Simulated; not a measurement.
# Cu4La4Se4O4S, r2SCAN: a self-consistent calculation at fixed positions

Program: an electronic-structure code (development build), plane waves with its own PAW datasets. The cell is a crystal's, with a point defect. It was generated, and needn't be a real material.

## Input

Lengths are in Å, energies in eV and positions fractional. Keys for the starting density, mixing and convergence are left out.

```yaml
crystal:
  lattice:
    - [8.075331, 0.0333, 0.298806]
    - [0.01665, 4.035976, 0.046042]
    - [4.360836, 0.116242, 8.931974]
  atoms:
    - { symbol: Cu, position: [0.385742, 0.746477, 0.491088] }
    - { symbol: Cu, position: [0.873193, 0.74072, 0.500145] }
    - { symbol: Cu, position: [0.121748, 0.277587, 0.498544] }
    - { symbol: Cu, position: [0.637784, 0.251477, 0.493139] }
    - { symbol: La, position: [0.055991, 0.263344, 0.150593] }
    - { symbol: La, position: [0.552706, 0.220499, 0.13239] }
    - { symbol: La, position: [0.45268, 0.764009, 0.862878] }
    - { symbol: La, position: [0.94555, 0.734051, 0.850187] }
    - { symbol: Se, position: [0.283755, 0.22548, 0.678988] }
    - { symbol: Se, position: [0.771609, 0.255037, 0.680612] }
    - { symbol: Se, position: [0.207123, 0.766255, 0.336659] }
    - { symbol: Se, position: [0.722045, 0.702556, 0.33449] }
    - { symbol: O, position: [0.132555, 0.767329, 0.999429] }
    - { symbol: O, position: [0.611504, 0.722361, 0.991742] }
    - { symbol: O, position: [0.377467, 0.235097, 0.007132] }
    - { symbol: O, position: [0.876557, 0.259553, 0.004578] }
    - { symbol: S, position: [0.760665, 0.733965, 0.146784] }
kpoints:
  mp_grid: { grid: [3, 5, 2], shift: [0.5, 0.0, 0.0] }
magnetization:
  spin_polarized: false
scf:
  occupations: { method: fermi_dirac }
  lower_state_search: "off"
hamiltonian:
  pseudopotentials: { kind: paw }
  xc: r2scan
total_charge: 1
basis:
  ecutwfc: 500
```

## Result

- Free energy: -76704.9137 eV per cell, -4512.0537 eV per atom (its zero depends on the PAW datasets)
- Energy extrapolated to zero smearing: -76704.8403 eV per cell
- Valence electrons: 213
- k-points at the start of the run: 16
- Spin: not polarised

Electrons near each atom are the smooth valence density's integral over a sphere (radii in Å: Cu 1.40, La 1.40, Se 1.40, O 0.95, S 1.32). The spheres may overlap, only waves up to 11 Å⁻¹ are summed, and the values aren't ionic charges.

| Atom | Electrons |
|---|---|
| Cu 1 | 18.41 |
| Cu 2 | 18.52 |
| Cu 3 | 18.47 |
| Cu 4 | 18.54 |
| La 5 | 8.25 |
| La 6 | 8.43 |
| La 7 | 8.37 |
| La 8 | 8.27 |
| Se 9 | 15.11 |
| Se 10 | 15.19 |
| Se 11 | 15.21 |
| Se 12 | 16.17 |
| O 13 | 5.71 |
| O 14 | 5.79 |
| O 15 | 5.77 |
| O 16 | 5.74 |
| S 17 | 6.64 |

Long-wave Fourier components of the smooth valence density, as its integral over the cell times exp(-iG·r), in electrons:

| h k l | d, Å | Re | Im |
|---|---|---|---|
| 0 0 1 | 8.763 | -51.1 | -4.78 |
| 1 0 1 | 7.535 | 0.59 | -1.01 |
| 1 0 0 | 7.125 | 0.14 | 7.42 |
| 1 0 2 | 4.904 | 1.42 | -0.83 |
| 1 0 -1 | 4.573 | -4.44 | 1.57 |
| 0 0 2 | 4.381 | 51.8 | 2.14 |
| 0 1 0 | 4.035 | -5.12 | 3.41 |
| 2 0 1 | 4.029 | 4.68 | 3.12 |
| 2 0 2 | 3.768 | 27.3 | 1.85 |
| 0 1 1 | 3.697 | 32.7 | 3.22 |
| 0 1 -1 | 3.635 | -23.2 | -3.17 |
| 1 1 1 | 3.581 | -2.94 | 1.82 |
| 2 0 0 | 3.563 | -30.6 | -1.91 |
| 1 -1 1 | 3.534 | 1.55 | -2.72 |

This state isn't known to be the ground state.
